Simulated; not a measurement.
# TiLi15F16, r2SCAN +U: a self-consistent calculation at fixed positions

Program: an electronic-structure code (development build), plane waves with its own PAW datasets. The cell is a crystal's, with a point defect. It was generated, and needn't be a real material.

## Input

Lengths are in Å, energies in eV and positions fractional. Keys for the starting density, mixing and convergence are left out.

```yaml
crystal:
  lattice:
    - [-4.0405975, 4.0405975, 4.0405975]
    - [4.0405975, -4.0405975, 4.0405975]
    - [4.0405975, 4.0405975, -4.0405975]
  atoms:
    - { symbol: Ti, position: [0.0, 0.0, 0.0], spin: 1.0 }
    - { symbol: Li, position: [0.0, 0.25, 0.75] }
    - { symbol: Li, position: [0.0, 0.5, 0.5] }
    - { symbol: Li, position: [0.0, 0.75, 0.25] }
    - { symbol: Li, position: [0.25, 0.0, 0.75] }
    - { symbol: Li, position: [0.25, 0.25, 0.5] }
    - { symbol: Li, position: [0.25, 0.5, 0.25] }
    - { symbol: Li, position: [0.25, 0.75, 0.0] }
    - { symbol: Li, position: [0.5, 0.0, 0.5] }
    - { symbol: Li, position: [0.5, 0.25, 0.25] }
    - { symbol: Li, position: [0.5, 0.5, 0.0] }
    - { symbol: Li, position: [0.5, 0.75, 0.75] }
    - { symbol: Li, position: [0.75, 0.0, 0.25] }
    - { symbol: Li, position: [0.75, 0.25, 0.0] }
    - { symbol: Li, position: [0.75, 0.5, 0.75] }
    - { symbol: Li, position: [0.75, 0.75, 0.5] }
    - { symbol: F, position: [0.5, 0.5, 0.5] }
    - { symbol: F, position: [0.5, 0.75, 0.25] }
    - { symbol: F, position: [0.5, 0.0, 0.0] }
    - { symbol: F, position: [0.5, 0.25, 0.75] }
    - { symbol: F, position: [0.75, 0.5, 0.25] }
    - { symbol: F, position: [0.75, 0.75, 0.0] }
    - { symbol: F, position: [0.75, 0.0, 0.75] }
    - { symbol: F, position: [0.75, 0.25, 0.5] }
    - { symbol: F, position: [0.0, 0.5, 0.0] }
    - { symbol: F, position: [0.0, 0.75, 0.75] }
    - { symbol: F, position: [0.0, 0.0, 0.5] }
    - { symbol: F, position: [0.0, 0.25, 0.25] }
    - { symbol: F, position: [0.25, 0.5, 0.75] }
    - { symbol: F, position: [0.25, 0.75, 0.5] }
    - { symbol: F, position: [0.25, 0.0, 0.25] }
    - { symbol: F, position: [0.25, 0.25, 0.0] }
kpoints:
  mp_grid: { grid: [3, 3, 3], shift: [0.0, 0.0, 0.0] }
magnetization:
  spin_polarized: true
scf:
  occupations: { method: gaussian, width: 0.0203 }
hamiltonian:
  pseudopotentials: { kind: paw }
  xc: r2scan
  hubbard:
    projectors: all-electron-ortho-atomic
    sites: [{ species: Ti, l: d, u_eff: 4.03 }]
basis:
  ecutwfc: 500
total_charge: 2
```

## Result

- Free energy: -18600.7187 eV per cell, -581.2725 eV per atom (its zero depends on the PAW datasets)
- Energy extrapolated to zero smearing: -18600.7187 eV per cell
- Valence electrons: 167
- k-points at the start of the run: 14 (the crystal's symmetry wasn't imposed)
- Spin: collinear
- Total spin moment of the cell: about 1.0 μB

Electrons near each atom are the smooth valence density's integral over a sphere (radii in Å: Ti 1.40, Li 1.40, F 0.96). The spheres may overlap, only waves up to 11 Å⁻¹ are summed, and the values aren't ionic charges. The spin moments are the program's own, from other spheres that don't overlap.

| Atom | Electrons | Spin moment, μB |
|---|---|---|
| Ti 1 | 11.17 | 0.74 |
| Li 2 | 3.54 | 0.00 |
| Li 3 | 3.49 | 0.00 |
| Li 4 | 3.54 | 0.00 |
| Li 5 | 3.54 | 0.00 |
| Li 6 | 3.54 | 0.00 |
| Li 7 | 3.54 | 0.00 |
| Li 8 | 3.54 | 0.00 |
| Li 9 | 3.49 | 0.00 |
| Li 10 | 3.54 | 0.00 |
| Li 11 | 3.49 | 0.00 |
| Li 12 | 3.54 | 0.00 |
| Li 13 | 3.54 | 0.00 |
| Li 14 | 3.54 | 0.00 |
| Li 15 | 3.54 | 0.00 |
| Li 16 | 3.54 | 0.00 |
| F 17 | 6.77 | 0.00 |
| F 18 | 6.77 | 0.00 |
| F 19 | 6.77 | 0.00 |
| F 20 | 6.77 | 0.00 |
| F 21 | 6.77 | 0.00 |
| F 22 | 6.79 | 0.01 |
| F 23 | 6.78 | 0.00 |
| F 24 | 6.77 | 0.00 |
| F 25 | 6.77 | 0.00 |
| F 26 | 6.78 | 0.00 |
| F 27 | 6.77 | 0.00 |
| F 28 | 6.78 | 0.00 |
| F 29 | 6.77 | 0.00 |
| F 30 | 6.77 | 0.00 |
| F 31 | 6.78 | 0.00 |
| F 32 | 6.79 | 0.01 |

Eigenvalues of the Hubbard occupation matrices (spin up; spin down):

- Ti 1 3d: 0.08 0.08 0.17 0.18 1.00; 0.06 0.07 0.07 0.16 0.16

Long-wave Fourier components of the smooth valence density, as its integral over the cell times exp(-iG·r), in electrons:

| h k l | d, Å | Re | Im |
|---|---|---|---|
| 0 0 1 | 5.714 | 7.17 | 0.00 |
| 0 1 0 | 5.714 | 7.12 | 0.00 |
| 0 1 -1 | 5.714 | 7.12 | 0.00 |
| 1 0 0 | 5.714 | 7.12 | 0.00 |
| 1 0 -1 | 5.714 | 7.12 | 0.00 |
| 1 -1 0 | 5.714 | 7.13 | 0.00 |
| 1 1 -1 | 4.041 | 6.14 | 0.00 |
| 1 -1 1 | 4.041 | 6.22 | 0.00 |
| 1 -1 -1 | 4.041 | 6.22 | 0.00 |
| 0 1 1 | 3.299 | 5.92 | 0.00 |
| 0 1 -2 | 3.299 | 5.92 | 0.00 |
| 0 2 -1 | 3.299 | 5.81 | 0.00 |
| 1 0 1 | 3.299 | 5.92 | 0.00 |
| 1 0 -2 | 3.299 | 5.92 | 0.00 |

This state isn't known to be the ground state.
